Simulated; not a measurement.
# H7Pt2Na4, r2SCAN: a self-consistent calculation at fixed positions

Program: an electronic-structure code (development build), plane waves with its own PAW datasets. The cell is a crystal's, with a point defect. It was generated, and needn't be a real material.

## Input

Lengths are in Å, energies in eV and positions fractional. Keys for the starting density, mixing and convergence are left out.

```yaml
crystal:
  lattice:
    - [-5.403094, 0.063946, 7.080954]
    - [2.754272, -2.693136, 3.55656]
    - [2.656774, 2.562086, 3.530557]
  atoms:
    - { symbol: H, position: [0.383411, 0.386327, 0.831664] }
    - { symbol: H, position: [0.897822, 0.878199, 0.317162] }
    - { symbol: H, position: [0.10239, 0.692354, 0.10529] }
    - { symbol: H, position: [0.611185, 0.164307, 0.603258] }
    - { symbol: H, position: [0.112706, 0.080341, 0.688581] }
    - { symbol: H, position: [0.594188, 0.605366, 0.17267] }
    - { symbol: H, position: [0.896806, 0.287098, 0.899098] }
    - { symbol: Pt, position: [0.0031, 0.008591, 0.001269] }
    - { symbol: Pt, position: [0.492575, 0.530159, 0.51067] }
    - { symbol: Na, position: [0.141949, 0.596308, 0.675171] }
    - { symbol: Na, position: [0.632419, 0.158419, 0.094939] }
    - { symbol: Na, position: [0.376523, 0.885211, 0.862752] }
    - { symbol: Na, position: [0.897765, 0.370187, 0.396808] }
kpoints:
  mp_grid: { grid: [2, 4, 4], shift: [0.5, 0.0, 0.5] }
magnetization:
  spin_polarized: true
scf:
  occupations: { method: methfessel_paxton, width: 0.0365 }
hamiltonian:
  pseudopotentials: { kind: paw }
  xc: r2scan
basis:
  ecutwfc: 500
```

## Result

- Free energy: -31143.1335 eV per cell, -2395.6257 eV per atom (its zero depends on the PAW datasets)
- Energy extrapolated to zero smearing: -31143.1335 eV per cell
- Valence electrons: 79
- k-points at the start of the run: 16
- Spin: collinear
- Total spin moment of the cell: about 1.0 μB

Electrons near each atom are the smooth valence density's integral over a sphere (radii in Å: H 0.66, Pt 1.40, Na 1.40). The spheres may overlap, only waves up to 11 Å⁻¹ are summed, and the values aren't ionic charges. The spin moments are the program's own, from other spheres that don't overlap.

| Atom | Electrons | Spin moment, μB |
|---|---|---|
| H 1 | 0.74 | 0.00 |
| H 2 | 0.76 | 0.00 |
| H 3 | 0.75 | 0.00 |
| H 4 | 0.60 | 0.14 |
| H 5 | 0.76 | 0.00 |
| H 6 | 0.71 | 0.00 |
| H 7 | 0.84 | 0.00 |
| Pt 8 | 17.69 | 0.00 |
| Pt 9 | 17.16 | 0.11 |
| Na 10 | 8.22 | 0.01 |
| Na 11 | 8.20 | 0.01 |
| Na 12 | 8.21 | 0.01 |
| Na 13 | 8.21 | 0.00 |

Long-wave Fourier components of the smooth valence density, as its integral over the cell times exp(-iG·r), in electrons:

| h k l | d, Å | Re | Im |
|---|---|---|---|
| 1 0 0 | 8.590 | 1.14 | -1.84 |
| 0 1 0 | 4.553 | -1.44 | -1.25 |
| 0 0 1 | 4.414 | 2.61 | 5.03 |
| 1 1 1 | 4.329 | 1.89 | 3.48 |
| 0 1 1 | 4.298 | 28.5 | -3.46 |
| 2 0 0 | 4.295 | 29.4 | -0.14 |
| 1 1 0 | 4.239 | 29.1 | -2.22 |
| 1 0 1 | 4.200 | 29.5 | -1.90 |
| 1 -1 0 | 3.837 | -1.38 | 4.99 |
| 1 0 -1 | 3.700 | -3.31 | 2.06 |
| 2 1 1 | 3.542 | 3.03 | 3.10 |
| 1 -1 -1 | 3.493 | 0.21 | -2.15 |
| 2 0 1 | 3.349 | -0.53 | -5.86 |
| 2 1 0 | 3.330 | -1.31 | 0.48 |

This state isn't known to be the ground state.
